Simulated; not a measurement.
# InF2, a composed functional: a self-consistent calculation at fixed positions

Program: an electronic-structure code (development build), plane waves with its own PAW datasets. The system is an isolated atom, molecule or cluster in a periodic box.

## Input

Lengths are in Å, energies in eV and positions fractional. Keys for the starting density, mixing and convergence are left out.

```yaml
crystal:
  lattice:
    - [11.394923, 0.0, 0.0]
    - [0.0, 11.394923, 0.0]
    - [0.0, 0.0, 11.394923]
  atoms:
    - { symbol: In, position: [0.5, 0.5, 0.5] }
    - { symbol: F, position: [0.636459158, 0.5, 0.594665883] }
    - { symbol: F, position: [0.363540842, 0.5, 0.594665883] }
kpoints:
  mp_grid: { grid: [1, 1, 1], shift: [0.0, 0.0, 0.0] }
magnetization:
  spin_polarized: false
scf:
  occupations: { method: fermi_dirac }
  lower_state_search: "off"
hamiltonian:
  pseudopotentials: { kind: paw }
  xc:
    exchange: { pbe: { weight: 1.0, kappa: 0.797, mu: 0.1525 } }
    correlation: pbesol
basis:
  ecutwfc: 420
```

## Result

- Free energy: -7155.5758 eV per cell, -2385.1919 eV per atom (its zero depends on the PAW datasets)
- Energy extrapolated to zero smearing: -7155.5065 eV per cell
- Valence electrons: 27
- k-points at the start of the run: 1
- Spin: not polarised

Electrons near each atom are the smooth valence density's integral over a sphere (radii in Å: In 1.40, F 0.96). The spheres may overlap, only waves up to 11 Å⁻¹ are summed, and the values aren't ionic charges.

| Atom | Electrons |
|---|---|
| In 1 | 11.76 |
| F 2 | 6.68 |
| F 3 | 6.68 |

Long-wave Fourier components of the smooth valence density, as its integral over the cell times exp(-iG·r), in electrons:

| h k l | d, Å | Re | Im |
|---|---|---|---|
| 0 0 1 | 11.395 | -23.7 | 8.00 |
| 0 1 0 | 11.395 | -26.2 | 0.00 |
| 1 0 0 | 11.395 | -21.2 | 0.00 |
| 0 1 1 | 8.057 | 23.0 | -7.83 |
| 0 1 -1 | 8.057 | 23.0 | 7.83 |
| 1 0 1 | 8.057 | 18.9 | -5.09 |
| 1 0 -1 | 8.057 | 18.9 | 5.09 |
| 1 1 0 | 8.057 | 20.5 | 0.00 |
| 1 -1 0 | 8.057 | 20.5 | 0.00 |
| 1 1 1 | 6.579 | -18.4 | 4.99 |
| 1 1 -1 | 6.579 | -18.4 | -4.99 |
| 1 -1 1 | 6.579 | -18.4 | 4.99 |
| 1 -1 -1 | 6.579 | -18.4 | -4.99 |
| 0 0 2 | 5.697 | 15.5 | -12.4 |

This state isn't known to be the ground state.
